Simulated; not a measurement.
# Ta3B4, a composed functional: a self-consistent calculation at fixed positions

Program: an electronic-structure code (development build), plane waves with its own PAW datasets. The cell is strained, with displaced atoms. It was generated, and needn't be a real material.

## Input

Lengths are in Å, energies in eV and positions fractional. Keys for the starting density, mixing and convergence are left out.

```yaml
crystal:
  lattice:
    - [-0.028534, -0.035304, 3.105197]
    - [3.306696, 0.039873, -0.029993]
    - [1.752451, 7.035976, -1.646549]
  atoms:
    - { symbol: Ta, position: [0.50964, 0.027027, 5.9e-05] }
    - { symbol: B, position: [0.356902, 0.640017, 0.742112] }
    - { symbol: B, position: [0.639692, 0.373875, 0.258848] }
    - { symbol: Ta, position: [0.150178, 0.814277, 0.352925] }
    - { symbol: Ta, position: [0.80642, 0.172899, 0.652058] }
    - { symbol: B, position: [0.962892, 0.537708, 0.900353] }
    - { symbol: B, position: [0.067671, 0.448719, 0.107955] }
kpoints:
  mp_grid: { grid: [6, 6, 3], shift: [0.0, 0.0, 0.0] }
magnetization:
  spin_polarized: false
scf:
  occupations: { method: gaussian, width: 0.0196 }
  lower_state_search: "off"
hamiltonian:
  pseudopotentials: { kind: paw }
  xc: { exchange: { pbe: 0.13, rpw86: 0.87 }, correlation: pbesol }
basis:
  ecutwfc: 420
```

## Result

- Free energy: -30666.3636 eV per cell, -4380.9091 eV per atom (its zero depends on the PAW datasets)
- Energy extrapolated to zero smearing: -30666.3633 eV per cell
- Valence electrons: 51
- k-points at the start of the run: 56
- Spin: not polarised

Electrons near each atom are the smooth valence density's integral over a sphere (radii in Å: Ta 1.40, B 1.15). The spheres may overlap, only waves up to 11 Å⁻¹ are summed, and the values aren't ionic charges.

| Atom | Electrons |
|---|---|
| Ta 1 | 11.80 |
| B 2 | 3.26 |
| B 3 | 3.28 |
| Ta 4 | 11.52 |
| Ta 5 | 11.51 |
| B 6 | 3.82 |
| B 7 | 3.82 |

Long-wave Fourier components of the smooth valence density, as the integral over the cell of the density times exp(-iG·r), in electrons:

| h k l | d, Å | Re | Im |
|---|---|---|---|
| 0 0 1 | 6.995 | 1.80 | 0.10 |
| 0 0 2 | 3.498 | 0.47 | 0.12 |
| 0 1 1 | 3.234 | 8.72 | -1.02 |
| 0 1 0 | 3.200 | 7.99 | -1.02 |
| 1 0 -1 | 3.045 | -0.31 | 1.07 |
| 1 0 0 | 3.016 | 0.56 | 0.98 |
| 0 1 2 | 2.728 | -5.31 | -1.22 |
| 0 1 -1 | 2.667 | -5.15 | -1.81 |
| 1 0 -2 | 2.611 | -13.1 | -1.53 |
| 1 0 1 | 2.558 | -12.6 | -1.11 |
| 0 0 3 | 2.332 | 13.0 | -0.36 |
| 1 -1 -1 | 2.283 | 4.18 | 0.80 |
| 1 1 0 | 2.243 | 4.03 | 2.52 |
| 1 -1 -2 | 2.192 | -10.0 | -0.93 |

This state isn't known to be the ground state.
